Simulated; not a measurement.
# Ga2Sc3S8NaAs, PBE: a self-consistent calculation at fixed positions

Program: an electronic-structure code (development build), plane waves with its own PAW datasets. The cell is a crystal's, with a point defect. It was generated, and needn't be a real material.

## Input

Lengths are in Å, energies in eV and positions fractional. Keys for the starting density, mixing and convergence are left out.

```yaml
crystal:
  lattice:
    - [3.96922, 6.953988, 0.021697]
    - [-3.951065, 6.943506, 0.074128]
    - [-0.041995, 0.044312, 6.329206]
  atoms:
    - { symbol: Ga, position: [0.625869, 0.684979, 0.410858] }
    - { symbol: Ga, position: [0.355307, 0.320793, 0.589744] }
    - { symbol: Sc, position: [0.515086, 0.501809, 0.980941] }
    - { symbol: Sc, position: [0.999629, 0.49318, 0.988745] }
    - { symbol: Sc, position: [0.447558, 0.059396, 0.992949] }
    - { symbol: S, position: [0.612982, 0.704744, 0.776434] }
    - { symbol: S, position: [0.333171, 0.322021, 0.254868] }
    - { symbol: S, position: [0.356549, 0.84418, 0.209616] }
    - { symbol: S, position: [0.816288, 0.360979, 0.228946] }
    - { symbol: S, position: [0.798461, 0.78995, 0.222206] }
    - { symbol: S, position: [0.196831, 0.170162, 0.760753] }
    - { symbol: S, position: [0.150294, 0.67157, 0.759508] }
    - { symbol: S, position: [0.662355, 0.160166, 0.749778] }
    - { symbol: Na, position: [0.024295, 0.998478, 0.515674] }
    - { symbol: As, position: [0.990485, 0.596245, 0.450873] }
kpoints:
  mp_grid: { grid: [3, 3, 3], shift: [0.5, 0.0, 0.5] }
magnetization:
  spin_polarized: false
scf:
  occupations: { method: fermi_dirac, width: 0.038 }
  lower_state_search: "off"
hamiltonian:
  pseudopotentials: { kind: paw }
  xc: pbe
basis:
  ecutwfc: 420
```

## Result

- Free energy: -27546.4241 eV per cell, -1836.4283 eV per atom (its zero depends on the PAW datasets)
- Energy extrapolated to zero smearing: -27546.4052 eV per cell
- Valence electrons: 131
- k-points at the start of the run: 14
- Spin: not polarised

Electrons near each atom are the smooth valence density's integral over a sphere (radii in Å: Ga 1.40, Sc 1.40, S 1.32, Na 1.40, As 1.40). The spheres may overlap, only waves up to 11 Å⁻¹ are summed, and the values aren't ionic charges.

| Atom | Electrons |
|---|---|
| Ga 1 | 12.27 |
| Ga 2 | 12.25 |
| Sc 3 | 9.39 |
| Sc 4 | 9.45 |
| Sc 5 | 9.74 |
| S 6 | 5.36 |
| S 7 | 5.49 |
| S 8 | 5.38 |
| S 9 | 5.30 |
| S 10 | 5.63 |
| S 11 | 5.45 |
| S 12 | 5.26 |
| S 13 | 5.28 |
| Na 14 | 8.21 |
| As 15 | 14.26 |

Long-wave Fourier components of the smooth valence density, as its integral over the cell times exp(-iG·r), in electrons:

| h k l | d, Å | Re | Im |
|---|---|---|---|
| 1 1 0 | 6.948 | -27.4 | 2.53 |
| 1 0 0 | 6.889 | -6.82 | -3.65 |
| 0 1 0 | 6.873 | -23.0 | 5.52 |
| 0 0 1 | 6.328 | -8.63 | -0.89 |
| 1 1 1 | 4.711 | -9.80 | -2.04 |
| 0 1 1 | 4.699 | 14.0 | -3.44 |
| 1 0 -1 | 4.671 | -26.6 | 2.83 |
| 1 0 1 | 4.650 | -4.44 | -3.40 |
| 1 1 -1 | 4.646 | 12.4 | -12.9 |
| 0 1 -1 | 4.613 | -11.4 | -13.0 |
| 2 1 0 | 4.003 | 9.39 | 11.4 |
| 1 2 0 | 3.994 | 26.7 | -8.01 |
| 1 -1 0 | 3.960 | 10.9 | -12.5 |
| 2 2 0 | 3.474 | 8.82 | -13.7 |

This state isn't known to be the ground state.
